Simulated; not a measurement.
# CH4, r2SCAN: a self-consistent calculation at fixed positions

Program: an electronic-structure code (development build), plane waves with its own PAW datasets. The system is an isolated atom, molecule or cluster in a periodic box.

## Input

Lengths are in Å, energies in eV and positions fractional. Keys for the starting density, mixing and convergence are left out.

```yaml
crystal:
  lattice:
    - [8.566238, 0.0, 0.0]
    - [0.0, 8.71336, 0.0]
    - [0.0, 0.0, 8.844039]
  atoms:
    - { symbol: C, position: [0.507846028, 0.517743678, 0.502353034] }
    - { symbol: H, position: [0.419150187, 0.587927006, 0.466815767] }
    - { symbol: H, position: [0.580849813, 0.505903245, 0.405984211] }
    - { symbol: H, position: [0.577436211, 0.566411726, 0.594015789] }
    - { symbol: H, position: [0.467665265, 0.412072994, 0.542260787] }
kpoints:
  mp_grid: { grid: [1, 1, 1], shift: [0.0, 0.0, 0.0] }
magnetization:
  spin_polarized: false
scf:
  occupations: { method: fermi_dirac }
  lower_state_search: "off"
hamiltonian:
  pseudopotentials: { kind: paw }
  xc: r2scan
basis:
  ecutwfc: 500
```

## Result

- Free energy: -316.5362 eV per cell, -63.3072 eV per atom (its zero depends on the PAW datasets)
- Energy extrapolated to zero smearing: -316.5362 eV per cell
- Valence electrons: 8
- k-points at the start of the run: 1
- Spin: not polarised

Electrons near each atom are the smooth valence density's integral over a sphere (radii in Å: C 1.06, H 0.66). The spheres may overlap, only waves up to 11 Å⁻¹ are summed, and the values aren't ionic charges.

| Atom | Electrons |
|---|---|
| C 1 | 4.76 |
| H 2 | 0.96 |
| H 3 | 0.91 |
| H 4 | 0.87 |
| H 5 | 0.93 |

Long-wave Fourier components of the smooth valence density, as its integral over the cell times exp(-iG·r), in electrons:

| h k l | d, Å | Re | Im |
|---|---|---|---|
| 0 0 1 | 8.844 | -7.21 | 0.11 |
| 0 1 0 | 8.713 | -7.18 | 0.84 |
| 1 0 0 | 8.566 | -7.18 | 0.44 |
| 0 1 1 | 6.207 | 6.49 | -0.79 |
| 0 1 -1 | 6.207 | 6.47 | -0.68 |
| 1 0 1 | 6.153 | 6.47 | -0.42 |
| 1 0 -1 | 6.153 | 6.53 | -0.17 |
| 1 1 0 | 6.109 | 6.39 | -1.16 |
| 1 -1 0 | 6.109 | 6.53 | 0.24 |
| 1 1 1 | 5.026 | -5.82 | 0.89 |
| 1 1 -1 | 5.026 | -5.79 | 1.00 |
| 1 -1 1 | 5.026 | -5.86 | -0.08 |
| 1 -1 -1 | 5.026 | -5.91 | -0.50 |
| 0 0 2 | 4.422 | 5.31 | -0.18 |

This state isn't known to be the ground state.
